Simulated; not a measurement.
# F6LiLa, HSE06: a self-consistent calculation at fixed positions

Program: an electronic-structure code (development build), plane waves with its own PAW datasets. The cell is a known structure type with other elements put in, at an estimated volume. It was generated, and needn't be a real material.

## Input

Lengths are in Å, energies in eV and positions fractional. Keys for the starting density, mixing and convergence are left out.

```yaml
crystal:
  lattice:
    - [5.456978, 0.0, 0.0]
    - [-2.728489, 4.725885, 0.0]
    - [-2.728489, 1.575295, 4.815579]
  atoms:
    - { symbol: F, position: [0.385, 0.96, 0.21] }
    - { symbol: F, position: [0.04, 0.215, 0.21] }
    - { symbol: F, position: [0.785, 0.615, 0.21] }
    - { symbol: F, position: [0.615, 0.04, 0.79] }
    - { symbol: F, position: [0.96, 0.785, 0.79] }
    - { symbol: F, position: [0.215, 0.385, 0.79] }
    - { symbol: Li, position: [0.0, 0.0, 0.0] }
    - { symbol: La, position: [0.5, 0.5, 0.5] }
kpoints:
  mp_grid: { grid: [3, 3, 2], shift: [0, 0, 0] }
magnetization:
  spin_polarized: false
scf:
  occupations: { method: fermi_dirac }
hamiltonian:
  pseudopotentials: { kind: paw }
  xc: hse06
basis:
  ecutwfc: 420
```

## Result

The hybrid ran on the mesh above. Its free energy and density were then corrected to a 4×4×4 mesh, by adding the change that a PBE run showed between the two meshes.

- Free energy: -11308.8036 eV per cell, -1413.6005 eV per atom (its zero depends on the PAW datasets)
- Valence electrons: 56
- k-points at the start of the run: 10
- Spin: not polarised

Electrons near each atom are the smooth valence density's integral over a sphere (radii in Å: F 0.96, Li 1.40, La 1.40). The spheres may overlap, only waves up to 11 Å⁻¹ are summed, and the values aren't ionic charges.

| Atom | Electrons |
|---|---|
| F 1 | 6.59 |
| F 2 | 6.59 |
| F 3 | 6.59 |
| F 4 | 6.59 |
| F 5 | 6.59 |
| F 6 | 6.59 |
| Li 7 | 4.14 |
| La 8 | 7.92 |

Long-wave Fourier components of the smooth valence density, as its integral over the cell times exp(-iG·r), in electrons:

| h k l | d, Å | Re | Im |
|---|---|---|---|
| 0 0 1 | 4.816 | 5.17 | 0.00 |
| 0 1 0 | 4.492 | 1.40 | 0.00 |
| 1 0 0 | 4.492 | 1.40 | 0.00 |
| 1 -1 -1 | 4.492 | 1.40 | 0.00 |
| 0 1 1 | 3.955 | 8.29 | 0.00 |
| 1 0 -1 | 3.955 | 8.29 | 0.00 |
| 1 -1 0 | 3.955 | 8.29 | 0.00 |
| 0 1 -1 | 2.870 | 7.43 | 0.00 |
| 1 0 1 | 2.870 | 7.43 | 0.00 |
| 1 -1 -2 | 2.870 | 7.43 | 0.00 |
| 1 1 0 | 2.728 | -9.28 | 0.00 |
| 1 -2 -1 | 2.728 | -9.28 | 0.00 |
| 2 -1 -1 | 2.728 | -9.28 | 0.00 |
| 1 -1 1 | 2.465 | -5.07 | 0.00 |

This state isn't known to be the ground state.
